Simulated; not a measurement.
# SeEu, PBE: a self-consistent calculation at fixed positions

Program: an electronic-structure code (development build), plane waves with its own PAW datasets. The cell is a known structure type with other elements put in, then strained and with its atoms displaced. It was generated, and needn't be a real material.

## Input

Lengths are in Å, energies in eV and positions fractional. Keys for the starting density, mixing and convergence are left out.

```yaml
crystal:
  lattice:
    - [-0.034874, 3.113594, 3.131383]
    - [3.034152, -0.009122, 3.105631]
    - [3.032985, 3.086675, -0.007956]
  atoms:
    - { symbol: Se, position: [0.459385, 0.528401, 0.498908] }
    - { symbol: Eu, position: [0.021711, 0.021187, 0.004528] }
kpoints:
  mp_grid: { grid: [5, 5, 5], shift: [0.0, 0.0, 0.0] }
magnetization:
  spin_polarized: false
scf:
  occupations: { method: fermi_dirac }
  lower_state_search: "off"
hamiltonian:
  pseudopotentials: { kind: paw }
  xc: pbe
basis:
  ecutwfc: 420
```

## Result

- Free energy: -14232.7024 eV per cell, -7116.3512 eV per atom (its zero depends on the PAW datasets)
- Energy extrapolated to zero smearing: -14232.2574 eV per cell
- Valence electrons: 33
- k-points at the start of the run: 63
- Spin: not polarised

Electrons near each atom are the smooth valence density's integral over a sphere (radii in Å: Se 1.40, Eu 1.40). The spheres may overlap, only waves up to 11 Å⁻¹ are summed, and the values aren't ionic charges.

| Atom | Electrons |
|---|---|
| Se 1 | 15.10 |
| Eu 2 | 14.72 |

Long-wave Fourier components of the smooth valence density, as its integral over the cell times exp(-iG·r), in electrons:

| h k l | d, Å | Re | Im |
|---|---|---|---|
| 1 0 0 | 3.604 | -0.74 | -4.61 |
| 0 1 0 | 3.565 | -0.95 | 0.69 |
| 0 0 1 | 3.563 | -1.05 | -0.40 |
| 1 1 1 | 3.550 | -1.49 | -4.27 |
| 1 1 0 | 3.122 | 20.8 | -1.80 |
| 1 0 1 | 3.104 | 20.6 | 1.27 |
| 0 1 1 | 3.051 | 20.5 | -3.46 |
| 2 1 1 | 2.208 | 14.3 | -0.07 |
| 0 1 -1 | 2.195 | 15.2 | -2.28 |
| 1 0 -1 | 2.194 | 15.0 | 1.35 |
| 1 -1 0 | 2.189 | 14.5 | 3.54 |
| 1 2 1 | 2.170 | 14.5 | -3.62 |
| 1 1 2 | 2.163 | 14.7 | -1.40 |
| 2 1 0 | 1.889 | -1.87 | -4.53 |

This state isn't known to be the ground state.
